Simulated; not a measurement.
# RhBHSn, PBE: a self-consistent calculation at fixed positions

Program: an electronic-structure code (development build), plane waves with its own PAW datasets. The cell is a known structure type with other elements put in, then strained and with its atoms displaced. It was generated, and needn't be a real material.

## Input

Lengths are in Å, energies in eV and positions fractional. Keys for the starting density, mixing and convergence are left out.

```yaml
crystal:
  lattice:
    - [3.832419, -0.046941, -0.084559]
    - [-1.956861, 3.412278, 0.050771]
    - [-0.098266, 0.011394, 4.501754]
  atoms:
    - { symbol: Rh, position: [0.031141, 0.001261, 0.995249] }
    - { symbol: B, position: [0.678356, 0.351073, 0.533264] }
    - { symbol: H, position: [0.615412, 0.31745, 0.865472] }
    - { symbol: Sn, position: [0.332205, 0.639968, 0.43002] }
kpoints:
  mp_grid: { grid: [6, 5, 4], shift: [0.0, 0.0, 0.5] }
magnetization:
  spin_polarized: false
scf:
  occupations: { method: fermi_dirac }
  lower_state_search: "off"
hamiltonian:
  pseudopotentials: { kind: paw }
  xc: pbe
basis:
  ecutwfc: 420
```

## Result

- Free energy: -12595.5042 eV per cell, -3148.8761 eV per atom (its zero depends on the PAW datasets)
- Energy extrapolated to zero smearing: -12595.4617 eV per cell
- Valence electrons: 35
- k-points at the start of the run: 60
- Spin: not polarised

Electrons near each atom are the smooth valence density's integral over a sphere (radii in Å: Rh 1.40, B 1.15, H 0.66, Sn 1.40). The spheres may overlap, only waves up to 11 Å⁻¹ are summed, and the values aren't ionic charges.

| Atom | Electrons |
|---|---|
| Rh 1 | 15.90 |
| B 2 | 2.70 |
| H 3 | 0.60 |
| Sn 4 | 12.41 |

Long-wave Fourier components of the smooth valence density, as its integral over the cell times exp(-iG·r), in electrons:

| h k l | d, Å | Re | Im |
|---|---|---|---|
| 0 0 1 | 4.498 | 2.52 | -3.12 |
| 0 1 0 | 3.388 | 4.79 | 4.85 |
| 1 -1 0 | 3.368 | 7.39 | 4.03 |
| 1 0 0 | 3.300 | 5.82 | -8.04 |
| 1 -1 -1 | 2.750 | 8.90 | -8.76 |
| 0 1 1 | 2.712 | 17.6 | -2.72 |
| 1 0 -1 | 2.707 | 16.2 | 1.71 |
| 0 1 -1 | 2.701 | 11.5 | -6.67 |
| 1 -1 1 | 2.645 | 15.6 | -6.19 |
| 1 0 1 | 2.616 | 9.58 | 4.43 |
| 0 0 2 | 2.249 | 12.5 | 5.36 |
| 1 -2 0 | 1.966 | 12.0 | -2.69 |
| 1 1 0 | 1.925 | 11.8 | -0.35 |
| 2 -1 0 | 1.914 | 11.2 | -2.92 |

This state isn't known to be the ground state.
